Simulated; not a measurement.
# CuTe, r2SCAN: a self-consistent calculation at fixed positions

Program: an electronic-structure code (development build), plane waves with its own PAW datasets. The cell is a known structure type with other elements put in, at an estimated volume. It was generated, and needn't be a real material.

## Input

Lengths are in Å, energies in eV and positions fractional. Keys for the starting density, mixing and convergence are left out.

```yaml
crystal:
  lattice:
    - [0.0, 3.09213207, 3.09213207]
    - [3.09213207, 0.0, 3.09213207]
    - [3.09213207, 3.09213207, 0.0]
  atoms:
    - { symbol: Cu, position: [0.0, 0.0, 0.0], spin: 1.0 }
    - { symbol: Te, position: [0.25, 0.25, 0.25] }
kpoints:
  mp_grid: { grid: [5, 5, 5], shift: [0.0, 0.0, 0.0] }
magnetization:
  spin_polarized: true
scf:
  occupations: { method: fermi_dirac }
hamiltonian:
  pseudopotentials: { kind: paw }
  xc: r2scan
basis:
  ecutwfc: 500
```

## Result

- Free energy: -13625.9938 eV per cell, -6812.9969 eV per atom (its zero depends on the PAW datasets)
- Energy extrapolated to zero smearing: -13625.9714 eV per cell
- Valence electrons: 35
- k-points at the start of the run: 10
- Spin: collinear, with every site's spin moment under 0.01 μB

Electrons near each atom are the smooth valence density's integral over a sphere (radii in Å: Cu 1.40, Te 1.40). The spheres may overlap, only waves up to 11 Å⁻¹ are summed, and the values aren't ionic charges.

| Atom | Electrons |
|---|---|
| Cu 1 | 18.37 |
| Te 2 | 13.99 |

Long-wave Fourier components of the smooth valence density, as its integral over the cell times exp(-iG·r), in electrons:

| h k l | d, Å | Re | Im |
|---|---|---|---|
| 0 1 0 | 3.571 | 15.6 | -10.7 |
| 1 0 0 | 3.571 | 15.6 | -10.7 |
| 0 0 1 | 3.571 | 15.6 | -10.7 |
| 1 1 1 | 3.571 | 15.6 | 10.7 |
| 0 1 1 | 3.092 | 5.13 | 0.00 |
| 1 0 1 | 3.092 | 5.13 | 0.00 |
| 1 1 0 | 3.092 | 5.13 | 0.00 |
| 1 -1 0 | 2.187 | 18.9 | 0.00 |
| 0 1 -1 | 2.187 | 18.9 | 0.00 |
| 1 0 -1 | 2.187 | 18.9 | 0.00 |
| 1 2 1 | 2.187 | 18.9 | 0.00 |
| 2 1 1 | 2.187 | 18.9 | 0.00 |
| 1 1 2 | 2.187 | 18.9 | 0.00 |
| 0 2 1 | 1.865 | 10.7 | 5.40 |

This state isn't known to be the ground state.
